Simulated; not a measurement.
# Nd4GeZn10, r2SCAN: a self-consistent calculation at fixed positions

Program: an electronic-structure code (development build), plane waves with its own PAW datasets. The cell is a crystal's, with a point defect. It was generated, and needn't be a real material.

## Input

Lengths are in Å, energies in eV and positions fractional. Keys for the starting density, mixing and convergence are left out.

```yaml
crystal:
  lattice:
    - [4.473574, -0.016048, 0.048842]
    - [2.266561, -8.311138, -0.071758]
    - [-0.09952, -0.105629, -9.176514]
  atoms:
    - { symbol: Nd, position: [0.778458, 0.403657, 0.753278] }
    - { symbol: Nd, position: [0.197059, 0.590093, 0.247205] }
    - { symbol: Nd, position: [0.010115, 0.995051, 0.002614] }
    - { symbol: Nd, position: [0.013213, 0.003954, 0.492699] }
    - { symbol: Ge, position: [0.430737, 0.101819, 0.755109] }
    - { symbol: Zn, position: [0.152859, 0.628063, 0.903988] }
    - { symbol: Zn, position: [0.83136, 0.363208, 0.396075] }
    - { symbol: Zn, position: [0.824231, 0.375148, 0.107992] }
    - { symbol: Zn, position: [0.204459, 0.612124, 0.615005] }
    - { symbol: Zn, position: [0.294523, 0.326387, 0.985319] }
    - { symbol: Zn, position: [0.667044, 0.685444, 0.473526] }
    - { symbol: Zn, position: [0.654014, 0.69687, 0.019503] }
    - { symbol: Zn, position: [0.347748, 0.311646, 0.51621] }
    - { symbol: Zn, position: [0.607681, 0.778044, 0.759918] }
    - { symbol: Zn, position: [0.401935, 0.198381, 0.250299] }
kpoints:
  mp_grid: { grid: [4, 2, 2], shift: [0.5, 0.0, 0.5] }
magnetization:
  spin_polarized: false
scf:
  occupations: { method: fermi_dirac, width: 0.1291 }
  lower_state_search: standard
hamiltonian:
  pseudopotentials: { kind: paw }
  xc: r2scan
basis:
  ecutwfc: 500
```

## Result

- Free energy: -66933.9323 eV per cell, -4462.2622 eV per atom (its zero depends on the PAW datasets)
- Energy extrapolated to zero smearing: -66932.8100 eV per cell
- Valence electrons: 190
- k-points at the start of the run: 8
- Spin: not polarised

Electrons near each atom are the smooth valence density's integral over a sphere (radii in Å: Nd 1.40, Ge 1.40, Zn 1.40). The spheres may overlap, only waves up to 11 Å⁻¹ are summed, and the values aren't ionic charges.

| Atom | Electrons |
|---|---|
| Nd 1 | 11.50 |
| Nd 2 | 11.51 |
| Nd 3 | 11.41 |
| Nd 4 | 11.39 |
| Ge 5 | 12.84 |
| Zn 6 | 11.39 |
| Zn 7 | 11.36 |
| Zn 8 | 11.34 |
| Zn 9 | 11.30 |
| Zn 10 | 11.38 |
| Zn 11 | 11.20 |
| Zn 12 | 11.34 |
| Zn 13 | 11.35 |
| Zn 14 | 11.21 |
| Zn 15 | 11.11 |

Long-wave Fourier components of the smooth valence density, as its integral over the cell times exp(-iG·r), in electrons:

| h k l | d, Å | Re | Im |
|---|---|---|---|
| 0 0 1 | 9.173 | 2.37 | 11.4 |
| 0 1 0 | 8.301 | -29.5 | -8.35 |
| 0 1 1 | 6.227 | -15.5 | 11.4 |
| 0 1 -1 | 6.085 | 14.6 | -4.26 |
| 0 0 2 | 4.587 | 17.0 | 2.64 |
| 1 1 0 | 4.327 | -14.5 | 0.17 |
| 1 0 0 | 4.311 | -4.54 | -6.31 |
| 0 2 0 | 4.151 | -16.3 | -11.4 |
| 0 1 2 | 4.055 | -3.83 | 9.18 |
| 0 1 -2 | 3.976 | -1.79 | 4.34 |
| 1 0 -1 | 3.943 | 2.01 | 10.5 |
| 1 1 -1 | 3.936 | -3.81 | 8.87 |
| 1 1 1 | 3.891 | -4.36 | -8.86 |
| 1 0 1 | 3.861 | 5.41 | -12.1 |

This state isn't known to be the ground state.
